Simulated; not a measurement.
# Hg3Ge2S8K2, r2SCAN: a self-consistent calculation at fixed positions

Program: an electronic-structure code (development build), plane waves with its own PAW datasets. The cell is strained, with displaced atoms. It was generated, and needn't be a real material.

## Input

Lengths are in Å, energies in eV and positions fractional. Keys for the starting density, mixing and convergence are left out.

```yaml
crystal:
  lattice:
    - [4.766281, 4.148518, 0.015403]
    - [4.768615, -4.151196, -0.01478]
    - [0.775747, -0.03499, -9.63006]
  atoms:
    - { symbol: Hg, position: [0.63627, 0.362421, 0.50064] }
    - { symbol: Hg, position: [0.161229, 0.843503, 0.499772] }
    - { symbol: Hg, position: [0.480183, 0.51832, 0.999217] }
    - { symbol: Ge, position: [0.103842, 0.436644, 0.270525] }
    - { symbol: Ge, position: [0.568633, 0.90074, 0.728896] }
    - { symbol: S, position: [0.227464, 0.273638, 0.459113] }
    - { symbol: S, position: [0.73327, 0.773992, 0.545711] }
    - { symbol: S, position: [0.250002, 0.281943, 0.077719] }
    - { symbol: S, position: [0.722807, 0.74746, 0.921859] }
    - { symbol: S, position: [0.757681, 0.401391, 0.256892] }
    - { symbol: S, position: [0.600552, 0.244146, 0.739348] }
    - { symbol: S, position: [0.161002, 0.75744, 0.254898] }
    - { symbol: S, position: [0.232889, 0.845024, 0.74938] }
    - { symbol: K, position: [0.629309, 0.928313, 0.231847] }
    - { symbol: K, position: [0.067137, 0.363485, 0.776741] }
kpoints:
  mp_grid: { grid: [3, 3, 2], shift: [0.0, 0.5, 0.0] }
magnetization:
  spin_polarized: false
scf:
  occupations: { method: cold, width: 0.0109 }
  lower_state_search: "off"
hamiltonian:
  pseudopotentials: { kind: paw }
  xc: r2scan
basis:
  ecutwfc: 500
```

## Result

- Free energy: -60430.3789 eV per cell, -4028.6919 eV per atom (its zero depends on the PAW datasets)
- Energy extrapolated to zero smearing: -60430.3789 eV per cell
- Valence electrons: 154
- k-points at the start of the run: 10
- Spin: not polarised

Electrons near each atom are the smooth valence density's integral over a sphere (radii in Å: Hg 1.40, Ge 1.40, S 1.32, K 1.40). The spheres may overlap, only waves up to 11 Å⁻¹ are summed, and the values aren't ionic charges.

| Atom | Electrons |
|---|---|
| Hg 1 | 18.62 |
| Hg 2 | 18.56 |
| Hg 3 | 18.73 |
| Ge 4 | 13.54 |
| Ge 5 | 13.48 |
| S 6 | 5.39 |
| S 7 | 5.40 |
| S 8 | 5.44 |
| S 9 | 5.42 |
| S 10 | 5.39 |
| S 11 | 5.43 |
| S 12 | 5.47 |
| S 13 | 5.38 |
| K 14 | 7.83 |
| K 15 | 7.83 |

Long-wave Fourier components of the smooth valence density, as its integral over the cell times exp(-iG·r), in electrons:

| h k l | d, Å | Re | Im |
|---|---|---|---|
| 0 0 1 | 9.630 | -21.8 | 0.25 |
| 1 0 0 | 6.252 | -20.7 | -5.12 |
| 0 1 0 | 6.251 | -20.6 | 4.65 |
| 0 1 1 | 5.389 | -23.1 | 17.0 |
| 1 0 1 | 5.361 | -23.1 | -16.2 |
| 1 0 -1 | 5.134 | -6.01 | 15.1 |
| 0 1 -1 | 5.109 | -8.51 | -16.1 |
| 0 0 2 | 4.815 | 8.20 | 0.51 |
| 1 1 0 | 4.752 | 8.63 | 0.35 |
| 1 1 1 | 4.404 | -6.26 | 0.10 |
| 1 -1 0 | 4.150 | -4.25 | -1.39 |
| 1 1 -1 | 4.132 | -21.3 | -0.26 |
| 0 1 2 | 3.927 | -14.5 | -6.32 |
| 1 0 2 | 3.905 | -13.7 | 5.62 |

This state isn't known to be the ground state.
